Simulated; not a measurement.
# Br4Yb2, PBE: a self-consistent calculation at fixed positions

Program: an electronic-structure code (development build), plane waves with its own PAW datasets. The cell is a crystal's, with a point defect. It was generated, and needn't be a real material.

## Input

Lengths are in Å, energies in eV and positions fractional. Keys for the starting density, mixing and convergence are left out.

```yaml
crystal:
  lattice:
    - [6.785438, -0.025704, -0.142137]
    - [-0.026867, 6.774359, -0.163938]
    - [-0.093686, -0.103378, 4.427388]
  atoms:
    - { symbol: Br, position: [0.981563, 0.006305, 0.061475] }
    - { symbol: Yb, position: [0.451688, 0.507047, 0.46138] }
    - { symbol: Br, position: [0.230379, 0.362707, 0.004169] }
    - { symbol: Br, position: [0.729965, 0.63623, 0.036803] }
    - { symbol: Yb, position: [0.748451, 0.178669, 0.472938] }
    - { symbol: Br, position: [0.25542, 0.906378, 0.459857] }
kpoints:
  mp_grid: { grid: [3, 3, 4], shift: [0.5, 0.0, 0.5] }
magnetization:
  spin_polarized: false
scf:
  occupations: { method: fermi_dirac }
  lower_state_search: "off"
hamiltonian:
  pseudopotentials: { kind: paw }
  xc: pbe
basis:
  ecutwfc: 420
```

## Result

- Free energy: -38728.6314 eV per cell, -6454.7719 eV per atom (its zero depends on the PAW datasets)
- Energy extrapolated to zero smearing: -38728.5828 eV per cell
- Valence electrons: 76
- k-points at the start of the run: 18
- Spin: not polarised

Electrons near each atom are the smooth valence density's integral over a sphere (radii in Å: Br 1.40, Yb 1.40). The spheres may overlap, only waves up to 11 Å⁻¹ are summed, and the values aren't ionic charges.

| Atom | Electrons |
|---|---|
| Br 1 | 6.17 |
| Yb 2 | 22.06 |
| Br 3 | 6.15 |
| Br 4 | 6.05 |
| Yb 5 | 22.00 |
| Br 6 | 6.08 |

Long-wave Fourier components of the smooth valence density, as the integral over the cell of the density times exp(-iG·r), in electrons:

| h k l | d, Å | Re | Im |
|---|---|---|---|
| 1 0 0 | 6.781 | -15.3 | 9.84 |
| 0 1 0 | 6.769 | -9.18 | -15.5 |
| 1 -1 0 | 4.813 | 10.3 | 13.0 |
| 1 1 0 | 4.768 | 37.5 | 9.13 |
| 0 0 1 | 4.421 | -28.9 | -12.2 |
| 0 1 -1 | 3.785 | 6.77 | 11.6 |
| 1 0 -1 | 3.777 | 19.3 | -11.4 |
| 1 0 1 | 3.633 | 22.5 | -5.63 |
| 0 1 1 | 3.623 | 3.70 | 14.4 |
| 2 0 0 | 3.390 | -10.1 | 9.24 |
| 0 2 0 | 3.384 | 10.4 | -12.3 |
| 1 1 -1 | 3.349 | -36.8 | -1.58 |
| 1 -1 1 | 3.262 | 11.4 | -11.7 |
| 1 -1 -1 | 3.249 | 7.51 | -6.27 |

This state isn't known to be the ground state.
